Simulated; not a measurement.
# Sc3NBr3, r2SCAN: a self-consistent calculation at fixed positions

Program: an electronic-structure code (development build), plane waves with its own PAW datasets. The cell is a known structure type with other elements put in, at an estimated volume. It was generated, and needn't be a real material.

## Input

Lengths are in Å, energies in eV and positions fractional. Keys for the starting density, mixing and convergence are left out.

```yaml
crystal:
  lattice:
    - [5.188074, 0.0, 0.0]
    - [0.0, 5.188074, 0.0]
    - [0.0, 0.0, 5.188074]
  atoms:
    - { symbol: Sc, position: [0.0, 0.5, 0.5] }
    - { symbol: Sc, position: [0.5, 0.0, 0.5] }
    - { symbol: Sc, position: [0.5, 0.5, 0.0] }
    - { symbol: "N", position: [0.5, 0.5, 0.5] }
    - { symbol: Br, position: [0.5, 0.0, 0.0] }
    - { symbol: Br, position: [0.0, 0.5, 0.0] }
    - { symbol: Br, position: [0.0, 0.0, 0.5] }
kpoints:
  mp_grid: { grid: [4, 4, 4], shift: [0.5, 0.5, 0.5] }
magnetization:
  spin_polarized: false
scf:
  occupations: { method: fermi_dirac, width: 0.0122 }
  lower_state_search: "off"
hamiltonian:
  pseudopotentials: { kind: paw }
  xc: r2scan
basis:
  ecutwfc: 500
```

## Result

- Free energy: -15193.1245 eV per cell, -2170.4464 eV per atom (its zero depends on the PAW datasets)
- Energy extrapolated to zero smearing: -15193.1182 eV per cell
- Valence electrons: 59
- k-points at the start of the run: 4
- Spin: not polarised

Electrons near each atom are the smooth valence density's integral over a sphere (radii in Å: Sc 1.40, N 1.02, Br 1.40). The spheres may overlap, only waves up to 11 Å⁻¹ are summed, and the values aren't ionic charges.

| Atom | Electrons |
|---|---|
| Sc 1 | 9.63 |
| Sc 2 | 9.63 |
| Sc 3 | 9.63 |
| N 4 | 4.58 |
| Br 5 | 6.35 |
| Br 6 | 6.35 |
| Br 7 | 6.35 |

Long-wave Fourier components of the smooth valence density, as its integral over the cell times exp(-iG·r), in electrons:

| h k l | d, Å | Re | Im |
|---|---|---|---|
| 0 0 1 | 5.188 | -8.19 | 0.00 |
| 0 1 0 | 5.188 | -8.19 | 0.00 |
| 1 0 0 | 5.188 | -8.19 | 0.00 |
| 0 1 1 | 3.668 | -7.10 | 0.00 |
| 0 1 -1 | 3.668 | -7.10 | 0.00 |
| 1 0 1 | 3.668 | -7.10 | 0.00 |
| 1 0 -1 | 3.668 | -7.10 | 0.00 |
| 1 1 0 | 3.668 | -7.10 | 0.00 |
| 1 -1 0 | 3.668 | -7.10 | 0.00 |
| 1 1 1 | 2.995 | 6.94 | 0.00 |
| 1 1 -1 | 2.995 | 6.94 | 0.00 |
| 1 -1 1 | 2.995 | 6.94 | 0.00 |
| 1 -1 -1 | 2.995 | 6.94 | 0.00 |
| 0 0 2 | 2.594 | 25.9 | 0.00 |

This state isn't known to be the ground state.
